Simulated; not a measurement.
# Tb2Pd4V4, PBE: a self-consistent calculation at fixed positions

Program: an electronic-structure code (development build), plane waves with its own PAW datasets. The cell is a known structure type with other elements put in, at an estimated volume. It was generated, and needn't be a real material.

## Input

Lengths are in Å, energies in eV and positions fractional. Keys for the starting density, mixing and convergence are left out.

```yaml
crystal:
  lattice:
    - [4.0159235, 4.0159235, 0.0]
    - [6.02388476, 2.00796125, -4.95871748]
    - [2.00796125, 6.02388476, -4.95871748]
  atoms:
    - { symbol: Tb, position: [0.0, 0.0, 0.0] }
    - { symbol: Tb, position: [0.5, 0.5, 0.5] }
    - { symbol: Pd, position: [0.25, 0.0, 0.5] }
    - { symbol: Pd, position: [0.75, 0.5, 0.0] }
    - { symbol: Pd, position: [0.25, 0.5, 0.0] }
    - { symbol: Pd, position: [0.75, 0.0, 0.5] }
    - { symbol: V, position: [0.2628, 0.1186, 0.1186] }
    - { symbol: V, position: [0.7628, 0.6186, 0.6186] }
    - { symbol: V, position: [0.2372, 0.3814, 0.3814] }
    - { symbol: V, position: [0.7372, 0.8814, 0.8814] }
kpoints:
  mp_grid: { grid: [5, 4, 4], shift: [0.0, 0.5, 0.5] }
magnetization:
  spin_polarized: true
scf:
  occupations: { method: fermi_dirac, width: 0.0653 }
hamiltonian:
  pseudopotentials: { kind: paw }
  xc: pbe
basis:
  ecutwfc: 420
```

## Result

- Free energy: -59426.7421 eV per cell, -5942.6742 eV per atom (its zero depends on the PAW datasets)
- Energy extrapolated to zero smearing: -59426.6092 eV per cell
- Valence electrons: 162
- k-points at the start of the run: 40 (the crystal's symmetry wasn't imposed)
- Spin: collinear
- Total spin moment of the cell: about 0.0 μB

Electrons near each atom are the smooth valence density's integral over a sphere (radii in Å: Tb 1.40, Pd 1.40, V 1.40). The spheres may overlap, only waves up to 11 Å⁻¹ are summed, and the values aren't ionic charges. The spin moments are the program's own, from other spheres that don't overlap.

| Atom | Electrons | Spin moment, μB |
|---|---|---|
| Tb 1 | 16.85 | -5.98 |
| Tb 2 | 16.85 | 5.98 |
| Pd 3 | 17.77 | 0.00 |
| Pd 4 | 17.77 | 0.00 |
| Pd 5 | 17.77 | 0.00 |
| Pd 6 | 17.77 | 0.00 |
| V 7 | 12.77 | 0.07 |
| V 8 | 12.77 | -0.07 |
| V 9 | 12.77 | -0.07 |
| V 10 | 12.77 | 0.07 |

Long-wave Fourier components of the smooth valence density, as its integral over the cell times exp(-iG·r), in electrons:

| h k l | d, Å | Re | Im |
|---|---|---|---|
| 0 1 1 | 4.959 | -26.3 | 0.00 |
| 1 0 1 | 3.722 | -1.56 | 0.00 |
| 1 1 0 | 3.722 | -1.56 | 0.00 |
| 1 1 2 | 3.722 | -1.57 | 0.00 |
| 1 2 1 | 3.722 | -1.57 | 0.00 |
| 0 1 -1 | 2.840 | 9.63 | 0.00 |
| 2 2 2 | 2.840 | 9.62 | 0.00 |
| 1 0 -1 | 2.552 | 37.9 | 0.00 |
| 1 -1 0 | 2.552 | 37.9 | 0.00 |
| 1 2 3 | 2.552 | 37.9 | 0.00 |
| 1 3 2 | 2.552 | 37.9 | 0.00 |
| 0 2 2 | 2.479 | 30.6 | 0.00 |
| 2 1 1 | 2.464 | 60.1 | 0.00 |
| 0 0 2 | 2.464 | 60.1 | 0.00 |

This state isn't known to be the ground state. An open f shell has many self-consistent states, and a run often ends in a higher one.
